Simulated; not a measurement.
# Cd2Te4, PBE with spin-orbit coupling: a self-consistent calculation at fixed positions

Program: an electronic-structure code (development build), plane waves with its own PAW datasets. The cell is a known structure type with other elements put in, at an estimated volume. It was generated, and needn't be a real material.

## Input

Lengths are in Å, energies in eV and positions fractional. Keys for the starting density, mixing and convergence are left out.

```yaml
crystal:
  lattice:
    - [6.466594, 0.0, 0.0]
    - [0.0, 6.466594, 0.0]
    - [0.0, 0.0, 4.308175]
  atoms:
    - { symbol: Cd, position: [0.0, 0.0, 0.0] }
    - { symbol: Cd, position: [0.5, 0.5, 0.5] }
    - { symbol: Te, position: [0.303, 0.303, 0.0] }
    - { symbol: Te, position: [0.197, 0.803, 0.5] }
    - { symbol: Te, position: [0.697, 0.697, 0.0] }
    - { symbol: Te, position: [0.803, 0.197, 0.5] }
kpoints:
  mp_grid: { grid: [3, 3, 4], shift: [0.0, 0.0, 0.0] }
magnetization:
  noncollinear: true
  spin_orbit: true
scf:
  occupations: { method: fermi_dirac }
hamiltonian:
  pseudopotentials: { kind: paw_fr }
  xc: pbe
basis:
  ecutwfc: 420
```

## Result

- Free energy: -44443.7237 eV per cell, -7407.2873 eV per atom (its zero depends on the PAW datasets)
- Energy extrapolated to zero smearing: -44443.6278 eV per cell
- Valence electrons: 104
- k-points at the start of the run: 9
- Spin: spinor wavefunctions, with every site's spin moment under 0.01 μB

Electrons near each atom are the smooth valence density's integral over a sphere (radii in Å: Cd 1.40, Te 1.40). The spheres may overlap, only waves up to 11 Å⁻¹ are summed, and the values aren't ionic charges.

| Atom | Electrons |
|---|---|
| Cd 1 | 18.91 |
| Cd 2 | 18.91 |
| Te 3 | 14.07 |
| Te 4 | 14.07 |
| Te 5 | 14.07 |
| Te 6 | 14.07 |

Long-wave Fourier components of the smooth valence density, as its integral over the cell times exp(-iG·r), in electrons:

| h k l | d, Å | Re | Im |
|---|---|---|---|
| 1 1 0 | 4.573 | 38.1 | 0.00 |
| 1 -1 0 | 4.573 | 38.1 | 0.00 |
| 0 1 1 | 3.585 | 15.7 | 0.00 |
| 0 1 -1 | 3.585 | 15.7 | 0.00 |
| 1 0 1 | 3.585 | 15.7 | 0.00 |
| 1 0 -1 | 3.585 | 15.7 | 0.00 |
| 0 2 0 | 3.233 | -3.07 | 0.00 |
| 2 0 0 | 3.233 | -3.07 | 0.00 |
| 1 1 1 | 3.136 | -34.7 | 0.00 |
| 1 1 -1 | 3.136 | -34.7 | 0.00 |
| 1 -1 1 | 3.136 | 34.7 | 0.00 |
| 1 -1 -1 | 3.136 | 34.7 | 0.00 |
| 1 2 0 | 2.892 | 21.2 | 0.00 |
| 1 -2 0 | 2.892 | -21.2 | 0.00 |

This state isn't known to be the ground state.
